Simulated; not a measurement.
# F6Rb2KRe, PBE +U: a self-consistent calculation at fixed positions

Program: an electronic-structure code (development build), plane waves with its own PAW datasets. The cell is a known structure type with other elements put in, then strained and with its atoms displaced. It was generated, and needn't be a real material.

## Input

Lengths are in Å, energies in eV and positions fractional. Keys for the starting density, mixing and convergence are left out.

```yaml
crystal:
  lattice:
    - [-0.021478, 4.595632, 4.57788]
    - [4.418231, 0.085203, 4.471198]
    - [4.352211, 4.42293, 0.151223]
  atoms:
    - { symbol: F, position: [0.766424, 0.230217, 0.219679] }
    - { symbol: F, position: [0.221954, 0.776108, 0.22363] }
    - { symbol: F, position: [0.228137, 0.786004, 0.776792] }
    - { symbol: F, position: [0.778142, 0.227369, 0.767079] }
    - { symbol: F, position: [0.221936, 0.233871, 0.775303] }
    - { symbol: F, position: [0.784554, 0.778657, 0.221023] }
    - { symbol: Rb, position: [0.252806, 0.250718, 0.251032] }
    - { symbol: Rb, position: [0.764254, 0.745461, 0.740158] }
    - { symbol: K, position: [0.498538, 0.518421, 0.482359] }
    - { symbol: Re, position: [0.990301, 0.994449, 0.995067] }
kpoints:
  mp_grid: { grid: [4, 4, 4], shift: [0.5, 0.5, 0.0] }
magnetization:
  spin_polarized: true
scf:
  occupations: { method: fermi_dirac }
hamiltonian:
  pseudopotentials: { kind: paw }
  xc: pbe
  hubbard:
    projectors: all-electron-ortho-atomic
    sites: [{ species: Re, l: d, u_eff: 2.94 }]
    double_counting: amf
basis:
  ecutwfc: 420
```

## Result

- Free energy: -23798.0560 eV per cell, -2379.8056 eV per atom (its zero depends on the PAW datasets)
- Energy extrapolated to zero smearing: -23798.0559 eV per cell
- Valence electrons: 84
- k-points at the start of the run: 32
- Spin: collinear
- Total spin moment of the cell: about 0.0 μB

Electrons near each atom are the smooth valence density's integral over a sphere (radii in Å: F 0.96, Rb 1.40, K 1.40, Re 1.40). The spheres may overlap, only waves up to 11 Å⁻¹ are summed, and the values aren't ionic charges. The spin moments are the program's own, from other spheres that don't overlap.

| Atom | Electrons | Spin moment, μB |
|---|---|---|
| F 1 | 6.74 | 0.00 |
| F 2 | 6.73 | 0.01 |
| F 3 | 6.80 | -0.01 |
| F 4 | 6.76 | 0.01 |
| F 5 | 6.72 | 0.00 |
| F 6 | 6.81 | -0.01 |
| Rb 7 | 7.44 | 0.00 |
| Rb 8 | 7.44 | 0.00 |
| K 9 | 7.97 | 0.00 |
| Re 10 | 14.31 | -0.01 |

Eigenvalues of the Hubbard occupation matrices (spin up; spin down):

- Re 10 5d: 0.14 0.24 0.26 0.99 0.99; 0.14 0.24 0.26 0.99 0.99

Long-wave Fourier components of the smooth valence density, as its integral over the cell times exp(-iG·r), in electrons:

| h k l | d, Å | Re | Im |
|---|---|---|---|
| 1 0 0 | 5.236 | 11.7 | 0.57 |
| 1 1 1 | 5.203 | 12.1 | 1.21 |
| 0 1 0 | 5.074 | 10.6 | 0.93 |
| 0 0 1 | 4.973 | 10.5 | -0.31 |
| 1 0 1 | 4.460 | 18.8 | 2.01 |
| 1 1 0 | 4.443 | 19.0 | 0.98 |
| 0 1 1 | 4.395 | 19.2 | 0.56 |
| 2 1 1 | 3.243 | 13.0 | 1.57 |
| 1 -1 0 | 3.163 | 12.5 | -0.33 |
| 1 2 1 | 3.142 | 12.7 | 2.55 |
| 1 0 -1 | 3.108 | 12.5 | -1.05 |
| 1 1 2 | 3.099 | 12.4 | 1.24 |
| 0 1 -1 | 3.060 | 11.7 | -0.99 |
| 2 0 1 | 2.742 | 0.43 | 0.39 |

A later search on this cell and these settings reached a state 1.1 meV per atom lower, so the state above isn't the ground state.
